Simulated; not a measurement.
# Be2O2Br2, r2SCANh: a self-consistent calculation at fixed positions

Program: an electronic-structure code (development build), plane waves with its own PAW datasets. The cell is a known structure type with other elements put in, then strained and with its atoms displaced. It was generated, and needn't be a real material.

## Input

Lengths are in Å, energies in eV and positions fractional. Keys for the starting density, mixing and convergence are left out.

```yaml
crystal:
  lattice:
    - [3.541469, -0.001671, -8.9e-05]
    - [-0.001671, 3.536478, -0.001039]
    - [-0.00015, -0.001757, 5.979268]
  atoms:
    - { symbol: Be, position: [0.008626, 0.487784, 0.148579] }
    - { symbol: Be, position: [0.5252, 0.0144, 0.839623] }
    - { symbol: O, position: [0.978377, 0.981517, 0.014637] }
    - { symbol: O, position: [0.452848, 0.436626, 0.976199] }
    - { symbol: Br, position: [0.022264, 0.490073, 0.660507] }
    - { symbol: Br, position: [0.518324, 0.946896, 0.358648] }
kpoints:
  mp_grid: { grid: [4, 4, 2], shift: [0, 0, 0] }
magnetization:
  spin_polarized: false
scf:
  occupations: { method: fermi_dirac }
hamiltonian:
  pseudopotentials: { kind: paw }
  xc: r2scanh
basis:
  ecutwfc: 500
```

## Result

The hybrid ran on the mesh above. Its free energy and density were then corrected to a 5×5×3 mesh, by adding the change that an r2SCAN run showed between the two meshes.

- Free energy: -6905.0773 eV per cell, -1150.8462 eV per atom (its zero depends on the PAW datasets)
- Valence electrons: 30
- k-points at the start of the run: 20
- Spin: not polarised

Electrons near each atom are the smooth valence density's integral over a sphere (radii in Å: Be 1.31, O 0.95, Br 1.40). The spheres may overlap, only waves up to 11 Å⁻¹ are summed, and the values aren't ionic charges.

| Atom | Electrons |
|---|---|
| Be 1 | 1.76 |
| Be 2 | 1.99 |
| O 3 | 5.63 |
| O 4 | 5.63 |
| Br 5 | 6.07 |
| Br 6 | 6.08 |

Long-wave Fourier components of the smooth valence density, as its integral over the cell times exp(-iG·r), in electrons:

| h k l | d, Å | Re | Im |
|---|---|---|---|
| 0 0 1 | 5.979 | 6.23 | 0.75 |
| 1 0 0 | 3.542 | 0.15 | -0.77 |
| 0 1 0 | 3.537 | 0.26 | -0.46 |
| 1 0 -1 | 3.047 | -0.20 | -3.68 |
| 1 0 1 | 3.047 | 1.27 | 2.41 |
| 0 1 -1 | 3.045 | -1.11 | 3.27 |
| 0 1 1 | 3.043 | 1.42 | -6.79 |
| 0 0 2 | 2.990 | 6.84 | 0.68 |
| 1 -1 0 | 2.504 | 4.06 | 0.86 |
| 1 1 0 | 2.501 | 2.90 | 3.34 |
| 1 -1 1 | 2.310 | 8.96 | -0.86 |
| 1 -1 -1 | 2.309 | 8.18 | -0.85 |
| 1 1 -1 | 2.308 | 8.33 | 3.39 |
| 1 1 1 | 2.307 | 7.06 | 3.33 |

This state isn't known to be the ground state.
